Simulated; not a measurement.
# TaS2Pb, a composed functional: a self-consistent calculation at fixed positions

Program: an electronic-structure code (development build), plane waves with its own PAW datasets. The cell is a known structure type with other elements put in, then strained and with its atoms displaced. It was generated, and needn't be a real material.

## Input

Lengths are in Å, energies in eV and positions fractional. Keys for the starting density, mixing and convergence are left out.

```yaml
crystal:
  lattice:
    - [3.370339, -0.030019, 0.140169]
    - [-1.711167, 2.896353, -0.017978]
    - [0.380982, 0.163537, 9.13747]
  atoms:
    - { symbol: Ta, position: [0.327176, 0.654947, 0.499442] }
    - { symbol: S, position: [0.005692, 0.008865, 0.307712] }
    - { symbol: S, position: [0.961996, 0.965541, 0.696872] }
    - { symbol: Pb, position: [0.010509, 0.993072, 0.000214] }
kpoints:
  mp_grid: { grid: [4, 4, 1], shift: [0, 0, 0] }
magnetization:
  spin_polarized: false
scf:
  occupations: { method: fermi_dirac, width: 0.0157 }
hamiltonian:
  pseudopotentials: { kind: paw }
  xc: { exchange: pbe, correlation: pbe, exx: { coeff: 0.333 } }
basis:
  ecutwfc: 420
```

## Result

The hybrid ran on the mesh above. Its free energy and density were then corrected to a 6×6×2 mesh, by adding the change that a PBE run showed between the two meshes.

- Free energy: -23645.9597 eV per cell, -5911.4899 eV per atom (its zero depends on the PAW datasets)
- Valence electrons: 39
- k-points at the start of the run: 10
- Spin: not polarised

Electrons near each atom are the smooth valence density's integral over a sphere (radii in Å: Ta 1.40, S 1.32, Pb 1.40). The spheres may overlap, only waves up to 11 Å⁻¹ are summed, and the values aren't ionic charges.

| Atom | Electrons |
|---|---|
| Ta 1 | 10.90 |
| S 2 | 5.41 |
| S 3 | 5.37 |
| Pb 4 | 11.95 |

Long-wave Fourier components of the smooth valence density, as the integral over the cell of the density times exp(-iG·r), in electrons:

| h k l | d, Å | Re | Im |
|---|---|---|---|
| 0 0 1 | 9.109 | -2.81 | 0.00 |
| 0 0 2 | 4.554 | 13.0 | 0.22 |
| 0 0 3 | 3.036 | 5.81 | -0.32 |
| 1 -1 0 | 2.929 | 9.25 | 4.80 |
| 0 1 0 | 2.880 | 8.42 | 5.70 |
| 1 0 0 | 2.878 | 8.99 | -5.34 |
| 1 -1 1 | 2.833 | 8.20 | -6.03 |
| 1 0 1 | 2.818 | 7.55 | 4.55 |
| 0 1 1 | 2.775 | 8.05 | -4.60 |
| 1 -1 -1 | 2.745 | 7.91 | -5.81 |
| 0 1 -1 | 2.717 | 8.92 | -4.40 |
| 1 0 -1 | 2.676 | 8.29 | 4.30 |
| 1 0 2 | 2.538 | 1.27 | -5.12 |
| 1 -1 2 | 2.526 | 0.84 | 3.79 |

This state isn't known to be the ground state.
